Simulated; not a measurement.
# DyPd, HSE06: a self-consistent calculation at fixed positions

Program: an electronic-structure code (development build), plane waves with its own PAW datasets. The cell is a known structure type with other elements put in, at an estimated volume. It was generated, and needn't be a real material.

## Input

Lengths are in Å, energies in eV and positions fractional. Keys for the starting density, mixing and convergence are left out.

```yaml
crystal:
  lattice:
    - [0.0, 2.720572, 2.720572]
    - [2.720572, 0.0, 2.720572]
    - [2.720572, 2.720572, 0.0]
  atoms:
    - { symbol: Dy, position: [0.0, 0.0, 0.0] }
    - { symbol: Pd, position: [0.5, 0.5, 0.5] }
kpoints:
  mp_grid: { grid: [4, 4, 4], shift: [0, 0, 0] }
magnetization:
  spin_polarized: false
scf:
  occupations: { method: fermi_dirac }
hamiltonian:
  pseudopotentials: { kind: paw }
  xc: hse06
basis:
  ecutwfc: 420
```

## Result

The hybrid ran on the mesh above. Its free energy and density were then corrected to a 6×6×6 mesh, by adding the change that a PBE run showed between the two meshes.

- Free energy: -17576.4144 eV per cell, -8788.2072 eV per atom (its zero depends on the PAW datasets)
- Valence electrons: 38
- Spin: not polarised

Electrons near each atom are the smooth valence density's integral over a sphere (radii in Å: Dy 1.40, Pd 1.40). The spheres may overlap, only waves up to 11 Å⁻¹ are summed, and the values aren't ionic charges.

| Atom | Electrons |
|---|---|
| Dy 1 | 18.17 |
| Pd 2 | 17.62 |

Long-wave Fourier components of the smooth valence density, as the integral over the cell of the density times exp(-iG·r), in electrons:

| h k l | d, Å | Re | Im |
|---|---|---|---|
| 0 0 1 | 3.141 | 1.01 | 0.00 |
| 0 1 0 | 3.141 | 1.02 | 0.00 |
| 1 0 0 | 3.141 | 1.02 | 0.00 |
| 1 1 1 | 3.141 | 0.98 | 0.00 |
| 0 1 1 | 2.721 | 22.6 | 0.00 |
| 1 0 1 | 2.721 | 22.6 | 0.00 |
| 1 1 0 | 2.721 | 22.6 | 0.00 |
| 0 1 -1 | 1.924 | 15.3 | 0.00 |
| 1 0 -1 | 1.924 | 15.3 | 0.00 |
| 1 1 2 | 1.924 | 15.3 | 0.00 |
| 1 2 1 | 1.924 | 15.3 | 0.00 |
| 1 -1 0 | 1.924 | 15.2 | 0.00 |
| 2 1 1 | 1.924 | 15.3 | 0.00 |
| 0 1 2 | 1.641 | 1.42 | 0.00 |

A later search on this cell and these settings reached a lower state, so the state above isn't the ground state. Spin polarisation was switched off, and a magnetic state may lie much lower.
